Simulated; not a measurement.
# As2Si2Yb, PBE: a self-consistent calculation at fixed positions

Program: an electronic-structure code (development build), plane waves with its own PAW datasets. The cell is a known structure type with other elements put in, at an estimated volume. It was generated, and needn't be a real material.

## Input

Lengths are in Å, energies in eV and positions fractional. Keys for the starting density, mixing and convergence are left out.

```yaml
crystal:
  lattice:
    - [0.0, 4.264236, 0.0]
    - [4.264236, 0.0, 0.0]
    - [2.132118, 2.132118, -5.12539]
  atoms:
    - { symbol: As, position: [0.75, 0.25, 0.5] }
    - { symbol: As, position: [0.25, 0.75, 0.5] }
    - { symbol: Si, position: [0.375, 0.375, 0.25] }
    - { symbol: Si, position: [0.625, 0.625, 0.75] }
    - { symbol: Yb, position: [0.0, 0.0, 0.0] }
kpoints:
  mp_grid: { grid: [5, 5, 4], shift: [0.0, 0.0, 0.0] }
magnetization:
  spin_polarized: false
scf:
  occupations: { method: fermi_dirac, width: 0.1363 }
  lower_state_search: "off"
hamiltonian:
  pseudopotentials: { kind: paw }
  xc: pbe
basis:
  ecutwfc: 420
```

## Result

- Free energy: -24778.4612 eV per cell, -4955.6922 eV per atom (its zero depends on the PAW datasets)
- Energy extrapolated to zero smearing: -24778.3304 eV per cell
- Valence electrons: 62
- k-points at the start of the run: 33
- Spin: not polarised

Electrons near each atom are the smooth valence density's integral over a sphere (radii in Å: As 1.40, Si 1.40, Yb 1.40). The spheres may overlap, only waves up to 11 Å⁻¹ are summed, and the values aren't ionic charges.

| Atom | Electrons |
|---|---|
| As 1 | 14.27 |
| As 2 | 14.27 |
| Si 3 | 3.51 |
| Si 4 | 3.51 |
| Yb 5 | 22.00 |

Long-wave Fourier components of the smooth valence density, as its integral over the cell times exp(-iG·r), in electrons:

| h k l | d, Å | Re | Im |
|---|---|---|---|
| 0 0 1 | 5.125 | -5.11 | 0.00 |
| 0 1 0 | 3.937 | 16.1 | 0.00 |
| 0 1 1 | 3.937 | 16.1 | 0.00 |
| 1 0 0 | 3.937 | 16.1 | 0.00 |
| 1 0 1 | 3.937 | 16.1 | 0.00 |
| 1 1 1 | 3.015 | -1.52 | 0.00 |
| 1 -1 0 | 3.015 | -1.52 | 0.00 |
| 0 1 2 | 2.667 | 16.2 | 0.00 |
| 0 1 -1 | 2.667 | 16.2 | 0.00 |
| 1 0 2 | 2.667 | 16.2 | 0.00 |
| 1 0 -1 | 2.667 | 16.2 | 0.00 |
| 1 1 0 | 2.599 | 33.1 | 0.00 |
| 1 1 2 | 2.599 | 33.1 | 0.00 |
| 1 -1 1 | 2.599 | 33.1 | 0.00 |

This state isn't known to be the ground state.
